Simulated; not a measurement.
# CeIr2Si2, PBE: a self-consistent calculation at fixed positions

Program: an electronic-structure code (development build), plane waves with its own PAW datasets. The cell matches entry 1535978 of the Crystallography Open Database, at 0.977 times its volume per atom.

## Input

Lengths are in Å, energies in eV and positions fractional. Keys for the starting density, mixing and convergence are left out.

```yaml
crystal:
  lattice:
    - [0.0, 4.057025, 0.0]
    - [4.057025, 0.0, 0.0]
    - [2.028512, 2.028512, -5.046025]
  atoms:
    - { symbol: Ce, position: [0.0, 0.0, 0.0] }
    - { symbol: Ir, position: [0.75, 0.25, 0.5] }
    - { symbol: Ir, position: [0.25, 0.75, 0.5] }
    - { symbol: Si, position: [0.3758, 0.3758, 0.2484] }
    - { symbol: Si, position: [0.6242, 0.6242, 0.7516] }
kpoints:
  mp_grid: { grid: [5, 5, 4], shift: [0.0, 0.0, 0.0] }
magnetization:
  spin_polarized: false
scf:
  occupations: { method: gaussian, width: 0.0202 }
  lower_state_search: "off"
hamiltonian:
  pseudopotentials: { kind: paw }
  xc: pbe
basis:
  ecutwfc: 420
```

## Result

- Free energy: -31722.9540 eV per cell, -6344.5908 eV per atom (its zero depends on the PAW datasets)
- Energy extrapolated to zero smearing: -31722.9532 eV per cell
- Valence electrons: 54
- k-points at the start of the run: 33
- Spin: not polarised

Electrons near each atom are the smooth valence density's integral over a sphere (radii in Å: Ce 1.40, Ir 1.40, Si 1.40). The spheres may overlap, only waves up to 11 Å⁻¹ are summed, and the values aren't ionic charges.

| Atom | Electrons |
|---|---|
| Ce 1 | 9.37 |
| Ir 2 | 16.31 |
| Ir 3 | 16.31 |
| Si 4 | 4.08 |
| Si 5 | 4.08 |

Long-wave Fourier components of the smooth valence density, as its integral over the cell times exp(-iG·r), in electrons:

| h k l | d, Å | Re | Im |
|---|---|---|---|
| 0 0 1 | 5.046 | -19.5 | 0.00 |
| 0 1 0 | 3.764 | 3.78 | 0.00 |
| 0 1 1 | 3.764 | 3.78 | 0.00 |
| 1 0 0 | 3.764 | 3.78 | 0.00 |
| 1 0 1 | 3.764 | 3.78 | 0.00 |
| 1 -1 0 | 2.869 | -13.0 | 0.00 |
| 1 1 1 | 2.869 | -13.0 | 0.00 |
| 0 1 2 | 2.590 | 4.29 | 0.00 |
| 0 1 -1 | 2.590 | 4.29 | 0.00 |
| 1 0 2 | 2.590 | 4.29 | 0.00 |
| 1 0 -1 | 2.590 | 4.29 | 0.00 |
| 0 0 2 | 2.523 | 18.1 | 0.00 |
| 1 1 0 | 2.494 | 19.1 | 0.00 |
| 1 -1 1 | 2.494 | 19.1 | 0.00 |

This state isn't known to be the ground state.
